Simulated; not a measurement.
# Te6Ti6Ag, a composed functional: a self-consistent calculation at fixed positions

Program: an electronic-structure code (development build), plane waves with its own PAW datasets. The cell is a known structure type with other elements put in, at an estimated volume. It was generated, and needn't be a real material.

## Input

Lengths are in Å, energies in eV and positions fractional. Keys for the starting density, mixing and convergence are left out.

```yaml
crystal:
  lattice:
    - [0.0, 4.538959, 0.0]
    - [8.637386, -2.269479, 0.0]
    - [4.346857, 0.0, -7.92327]
  atoms:
    - { symbol: Te, position: [0.88622, 0.77244, 0.64195] }
    - { symbol: Te, position: [0.11378, 0.22756, 0.35805] }
    - { symbol: Ti, position: [0.71559, 0.43118, 0.6898] }
    - { symbol: Ti, position: [0.28441, 0.56882, 0.3102] }
    - { symbol: Ag, position: [0.0, 0.0, 0.0] }
    - { symbol: Ti, position: [0.84841, 0.69682, 0.37681] }
    - { symbol: Ti, position: [0.15159, 0.30318, 0.62319] }
    - { symbol: Te, position: [0.81636, 0.63272, 0.09872] }
    - { symbol: Te, position: [0.18364, 0.36728, 0.90128] }
    - { symbol: Te, position: [0.53957, 0.07914, 0.74738] }
    - { symbol: Te, position: [0.46043, 0.92086, 0.25262] }
    - { symbol: Ti, position: [0.68426, 0.36852, 0.4315] }
    - { symbol: Ti, position: [0.31574, 0.63148, 0.5685] }
kpoints:
  mp_grid: { grid: [4, 3, 3], shift: [0.5, 0.0, 0.0] }
magnetization:
  spin_polarized: false
scf:
  occupations: { method: cold, width: 0.1742 }
  lower_state_search: "off"
hamiltonian:
  pseudopotentials: { kind: paw }
  xc: { exchange: { slater: 0.49, b88: 0.51 }, correlation: pbe }
basis:
  ecutwfc: 420
```

## Result

- Free energy: -63636.9297 eV per cell, -4895.1484 eV per atom (its zero depends on the PAW datasets)
- Energy extrapolated to zero smearing: -63636.8955 eV per cell
- Valence electrons: 187
- k-points at the start of the run: 18
- Spin: not polarised

Electrons near each atom are the smooth valence density's integral over a sphere (radii in Å: Te 1.40, Ti 1.40, Ag 1.40). The spheres may overlap, only waves up to 11 Å⁻¹ are summed, and the values aren't ionic charges.

| Atom | Electrons |
|---|---|
| Te 1 | 14.17 |
| Te 2 | 14.17 |
| Ti 3 | 11.19 |
| Ti 4 | 11.19 |
| Ag 5 | 18.00 |
| Ti 6 | 11.22 |
| Ti 7 | 11.22 |
| Te 8 | 14.17 |
| Te 9 | 14.17 |
| Te 10 | 14.16 |
| Te 11 | 14.16 |
| Ti 12 | 11.23 |
| Ti 13 | 11.23 |

Long-wave Fourier components of the smooth valence density, as its integral over the cell times exp(-iG·r), in electrons:

| h k l | d, Å | Re | Im |
|---|---|---|---|
| 0 0 1 | 7.923 | -21.2 | 0.00 |
| 0 1 1 | 7.595 | 45.0 | 0.00 |
| 0 1 0 | 7.573 | -14.2 | 0.00 |
| 0 1 2 | 4.513 | 19.7 | 0.00 |
| 0 1 -1 | 4.499 | 4.80 | 0.00 |
| 1 0 0 | 4.348 | 19.3 | 0.00 |
| 1 -1 0 | 4.348 | 19.3 | 0.00 |
| 0 2 1 | 4.319 | 22.5 | 0.00 |
| 1 0 1 | 4.055 | 8.07 | 0.00 |
| 1 -1 -1 | 4.055 | 8.07 | 0.00 |
| 0 0 2 | 3.962 | -6.13 | 0.00 |
| 0 2 2 | 3.798 | -11.8 | 0.00 |
| 0 2 0 | 3.786 | -0.44 | 0.00 |
| 1 -1 1 | 3.607 | 16.0 | 0.00 |

This state isn't known to be the ground state.
